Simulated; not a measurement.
# Cd2S4RbHf, a composed functional: a self-consistent calculation at fixed positions

Program: an electronic-structure code (development build), plane waves with its own PAW datasets. The cell is a crystal's, with a point defect. It was generated, and needn't be a real material.

## Input

Lengths are in Å, energies in eV and positions fractional. Keys for the starting density, mixing and convergence are left out.

```yaml
crystal:
  lattice:
    - [5.808, 3.476765, 0.037459]
    - [-1.845582, 3.320157, -0.040153]
    - [-1.817305, 1.035241, 7.575857]
  atoms:
    - { symbol: Cd, position: [0.242026, 0.26945, 0.494408] }
    - { symbol: Cd, position: [0.767173, 0.761889, 0.514006] }
    - { symbol: S, position: [0.110063, 0.690679, 0.682764] }
    - { symbol: S, position: [0.618336, 0.151632, 0.687336] }
    - { symbol: S, position: [0.392272, 0.854929, 0.313458] }
    - { symbol: S, position: [0.864392, 0.300466, 0.296975] }
    - { symbol: Rb, position: [0.000879, 0.968419, 0.007593] }
    - { symbol: Hf, position: [0.49029, 0.511545, 0.985265] }
kpoints:
  mp_grid: { grid: [3, 5, 3], shift: [0.0, 0.5, 0.5] }
magnetization:
  spin_polarized: false
scf:
  occupations: { method: fermi_dirac }
  lower_state_search: "off"
hamiltonian:
  pseudopotentials: { kind: paw }
  xc: { exchange: { rpw86: 0.39, slater: 0.61 }, correlation: pbe }
basis:
  ecutwfc: 420
```

## Result

- Free energy: -38570.5868 eV per cell, -4821.3234 eV per atom (its zero depends on the PAW datasets)
- Energy extrapolated to zero smearing: -38570.5385 eV per cell
- Valence electrons: 99
- k-points at the start of the run: 23
- Spin: not polarised

Electrons near each atom are the smooth valence density's integral over a sphere (radii in Å: Cd 1.40, S 1.32, Rb 1.40, Hf 1.40). The spheres may overlap, only waves up to 11 Å⁻¹ are summed, and the values aren't ionic charges.

| Atom | Electrons |
|---|---|
| Cd 1 | 18.71 |
| Cd 2 | 18.80 |
| S 3 | 5.25 |
| S 4 | 5.19 |
| S 5 | 5.15 |
| S 6 | 5.20 |
| Rb 7 | 7.50 |
| Hf 8 | 23.40 |

Long-wave Fourier components of the smooth valence density, as its integral over the cell times exp(-iG·r), in electrons:

| h k l | d, Å | Re | Im |
|---|---|---|---|
| 0 0 1 | 7.601 | -13.4 | 2.54 |
| 1 0 0 | 6.703 | -13.4 | -0.69 |
| 1 0 -1 | 5.404 | -16.2 | 0.61 |
| 1 0 1 | 4.720 | -18.6 | -2.73 |
| 0 0 2 | 3.800 | 44.1 | 0.84 |
| 0 1 0 | 3.701 | -12.9 | 2.33 |
| 0 1 1 | 3.665 | -16.8 | -0.03 |
| 1 0 -2 | 3.517 | -15.2 | 2.76 |
| 2 0 0 | 3.352 | -4.19 | 3.78 |
| 1 1 0 | 3.327 | -2.50 | 4.57 |
| 2 0 -1 | 3.233 | 39.4 | -0.36 |
| 1 -1 -1 | 3.222 | -5.09 | -2.67 |
| 1 1 1 | 3.209 | 38.6 | -2.87 |
| 1 -1 0 | 3.159 | 38.8 | 3.16 |

This state isn't known to be the ground state.
